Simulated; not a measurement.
# Sb2F6, a composed functional: a self-consistent calculation at fixed positions

Program: an electronic-structure code (development build), plane waves with its own PAW datasets. The cell is strained, with displaced atoms. It was generated, and needn't be a real material.

## Input

Lengths are in Å, energies in eV and positions fractional. Keys for the starting density, mixing and convergence are left out.

```yaml
crystal:
  lattice:
    - [2.398042, 3.671294, -0.06765]
    - [2.45129, -3.706626, 0.052339]
    - [0.022456, 0.116773, -7.135492]
  atoms:
    - { symbol: Sb, position: [0.207389, 0.77979, 0.74818] }
    - { symbol: Sb, position: [0.8016, 0.211933, 0.25267] }
    - { symbol: F, position: [0.612544, 0.70069, 0.753442] }
    - { symbol: F, position: [0.711423, 0.60777, 0.248391] }
    - { symbol: F, position: [0.031916, 0.444801, 0.93318] }
    - { symbol: F, position: [0.039058, 0.438665, 0.563747] }
    - { symbol: F, position: [0.448976, 0.047556, 0.073846] }
    - { symbol: F, position: [0.445873, 0.035524, 0.424547] }
kpoints:
  mp_grid: { grid: [5, 5, 3], shift: [0.0, 0.5, 0.0] }
magnetization:
  spin_polarized: false
scf:
  occupations: { method: fermi_dirac }
  lower_state_search: "off"
hamiltonian:
  pseudopotentials: { kind: paw }
  xc: { exchange: { rpw86: 0.55, rpbe: 0.45 }, correlation: pbe }
basis:
  ecutwfc: 420
```

## Result

- Free energy: -17912.2388 eV per cell, -2239.0298 eV per atom (its zero depends on the PAW datasets)
- Energy extrapolated to zero smearing: -17912.2388 eV per cell
- Valence electrons: 72
- k-points at the start of the run: 38
- Spin: not polarised

Electrons near each atom are the smooth valence density's integral over a sphere (radii in Å: Sb 1.40, F 0.96). The spheres may overlap, only waves up to 11 Å⁻¹ are summed, and the values aren't ionic charges.

| Atom | Electrons |
|---|---|
| Sb 1 | 13.40 |
| Sb 2 | 13.45 |
| F 3 | 6.75 |
| F 4 | 6.74 |
| F 5 | 6.76 |
| F 6 | 6.76 |
| F 7 | 6.75 |
| F 8 | 6.78 |

Long-wave Fourier components of the smooth valence density, as the integral over the cell of the density times exp(-iG·r), in electrons:

| h k l | d, Å | Re | Im |
|---|---|---|---|
| 0 0 1 | 7.133 | -0.14 | -0.76 |
| 0 1 0 | 4.079 | -1.71 | 2.15 |
| 1 0 0 | 4.024 | 0.40 | 2.97 |
| 1 -1 0 | 3.687 | -27.3 | 0.42 |
| 0 0 2 | 3.566 | -16.5 | 0.46 |
| 0 1 -1 | 3.560 | 20.5 | 7.15 |
| 1 0 1 | 3.541 | 19.6 | 6.34 |
| 0 1 1 | 3.522 | -20.9 | -7.07 |
| 1 0 -1 | 3.470 | -19.9 | -5.44 |
| 1 -1 1 | 3.320 | -2.32 | -0.35 |
| 1 -1 -1 | 3.233 | 2.93 | -0.94 |
| 0 1 -2 | 2.702 | 1.37 | -12.2 |
| 1 0 2 | 2.701 | 0.80 | -11.6 |
| 0 1 2 | 2.668 | 1.21 | -12.2 |

This state isn't known to be the ground state.
